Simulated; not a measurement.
# Sr2BrRb, a composed functional: a self-consistent calculation at fixed positions

Program: an electronic-structure code (development build), plane waves with its own PAW datasets. The cell is a known structure type with other elements put in, at an estimated volume. It was generated, and needn't be a real material.

## Input

Lengths are in Å, energies in eV and positions fractional. Keys for the starting density, mixing and convergence are left out.

```yaml
crystal:
  lattice:
    - [2.27387, 3.938455, 0.0]
    - [-2.27387, 3.938455, 0.0]
    - [-2.27387, 1.312815, 8.173691]
  atoms:
    - { symbol: Sr, position: [0.2345, 0.531, 0.7035] }
    - { symbol: Sr, position: [0.7655, 0.469, 0.2965] }
    - { symbol: Br, position: [0.5, 0.0, 0.5] }
    - { symbol: Rb, position: [0.0, 0.0, 0.0] }
kpoints:
  mp_grid: { grid: [3, 3, 1], shift: [0, 0, 0] }
magnetization:
  spin_polarized: false
scf:
  occupations: { method: gaussian, width: 0.2781 }
hamiltonian:
  pseudopotentials: { kind: paw }
  xc: { exchange: pbesol, correlation: pbesol, exx: { coeff: 0.285 } }
basis:
  ecutwfc: 420
```

## Result

The hybrid ran on the mesh above. Its free energy and density were then corrected to a 5×5×3 mesh, by adding the change that a PBEsol run showed between the two meshes.

- Free energy: -13014.0857 eV per cell, -3253.5214 eV per atom (its zero depends on the PAW datasets)
- Valence electrons: 36
- k-points at the start of the run: 4
- Spin: not polarised

Electrons near each atom are the smooth valence density's integral over a sphere (radii in Å: Sr 1.40, Br 1.40, Rb 1.40). The spheres may overlap, only waves up to 11 Å⁻¹ are summed, and the values aren't ionic charges.

| Atom | Electrons |
|---|---|
| Sr 1 | 8.03 |
| Sr 2 | 8.03 |
| Br 3 | 6.14 |
| Rb 4 | 7.52 |

Long-wave Fourier components of the smooth valence density, as its integral over the cell times exp(-iG·r), in electrons:

| h k l | d, Å | Re | Im |
|---|---|---|---|
| 0 0 1 | 8.174 | -3.35 | 0.00 |
| 0 0 2 | 4.087 | -0.41 | 0.00 |
| 0 1 1 | 3.889 | 2.54 | 0.00 |
| 1 1 0 | 3.889 | 2.45 | 0.00 |
| 1 0 0 | 3.889 | 2.45 | 0.00 |
| 0 1 0 | 3.750 | -1.97 | 0.00 |
| 1 1 1 | 3.750 | -2.03 | 0.00 |
| 1 0 -1 | 3.750 | -2.03 | 0.00 |
| 0 1 2 | 3.313 | 17.3 | 0.00 |
| 1 1 -1 | 3.313 | 17.2 | 0.00 |
| 1 0 1 | 3.313 | 17.2 | 0.00 |
| 0 1 -1 | 3.071 | 5.68 | 0.00 |
| 1 1 2 | 3.071 | 5.62 | 0.00 |
| 1 0 -2 | 3.071 | 5.62 | 0.00 |

This state isn't known to be the ground state.
